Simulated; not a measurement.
# BaF6Zr, PBE: a self-consistent calculation at fixed positions

Program: an electronic-structure code (development build), plane waves with its own PAW datasets. The cell is a known structure type with other elements put in, then strained and with its atoms displaced. It was generated, and needn't be a real material.

## Input

Lengths are in Å, energies in eV and positions fractional. Keys for the starting density, mixing and convergence are left out.

```yaml
crystal:
  lattice:
    - [3.759647, 2.132081, 2.475541]
    - [-3.803877, 2.213405, 2.471347]
    - [0.048314, -4.315738, 2.446992]
  atoms:
    - { symbol: Ba, position: [0.49978, 0.494027, 0.490566] }
    - { symbol: F, position: [0.265942, 0.906183, 0.265327] }
    - { symbol: F, position: [0.276319, 0.267282, 0.901762] }
    - { symbol: F, position: [0.894039, 0.268026, 0.267855] }
    - { symbol: F, position: [0.731092, 0.088231, 0.736061] }
    - { symbol: F, position: [0.113089, 0.746602, 0.737873] }
    - { symbol: F, position: [0.73947, 0.738279, 0.100649] }
    - { symbol: Zr, position: [0.999537, 0.002236, 0.985613] }
kpoints:
  mp_grid: { grid: [4, 4, 4], shift: [0.5, 0.0, 0.5] }
magnetization:
  spin_polarized: false
scf:
  occupations: { method: fermi_dirac }
  lower_state_search: "off"
hamiltonian:
  pseudopotentials: { kind: paw }
  xc: pbe
basis:
  ecutwfc: 420
```

## Result

- Free energy: -14996.1736 eV per cell, -1874.5217 eV per atom (its zero depends on the PAW datasets)
- Energy extrapolated to zero smearing: -14996.1736 eV per cell
- Valence electrons: 64
- k-points at the start of the run: 32
- Spin: not polarised

Electrons near each atom are the smooth valence density's integral over a sphere (radii in Å: Ba 1.40, F 0.96, Zr 1.40). The spheres may overlap, only waves up to 11 Å⁻¹ are summed, and the values aren't ionic charges.

| Atom | Electrons |
|---|---|
| Ba 1 | 7.29 |
| F 2 | 6.76 |
| F 3 | 6.78 |
| F 4 | 6.77 |
| F 5 | 6.81 |
| F 6 | 6.82 |
| F 7 | 6.78 |
| Zr 8 | 11.52 |

Long-wave Fourier components of the smooth valence density, as its integral over the cell times exp(-iG·r), in electrons:

| h k l | d, Å | Re | Im |
|---|---|---|---|
| 0 1 0 | 4.929 | 11.3 | -0.10 |
| 1 0 0 | 4.883 | 9.46 | -0.16 |
| 0 0 1 | 4.857 | 10.5 | 0.27 |
| 0 1 -1 | 3.790 | 8.71 | -1.25 |
| 1 -1 0 | 3.781 | 8.20 | -0.58 |
| 1 0 -1 | 3.720 | 7.24 | -0.33 |
| 1 1 0 | 3.223 | 10.8 | 0.49 |
| 1 0 1 | 3.221 | 11.0 | 0.19 |
| 0 1 1 | 3.203 | 9.96 | 1.50 |
| 1 -1 1 | 3.008 | 12.3 | 0.37 |
| 1 1 -1 | 2.979 | 12.7 | -0.20 |
| 1 -1 -1 | 2.959 | 13.0 | -0.69 |
| 0 2 0 | 2.465 | -8.26 | 1.40 |
| 1 1 1 | 2.465 | -24.0 | 1.35 |

This state isn't known to be the ground state.
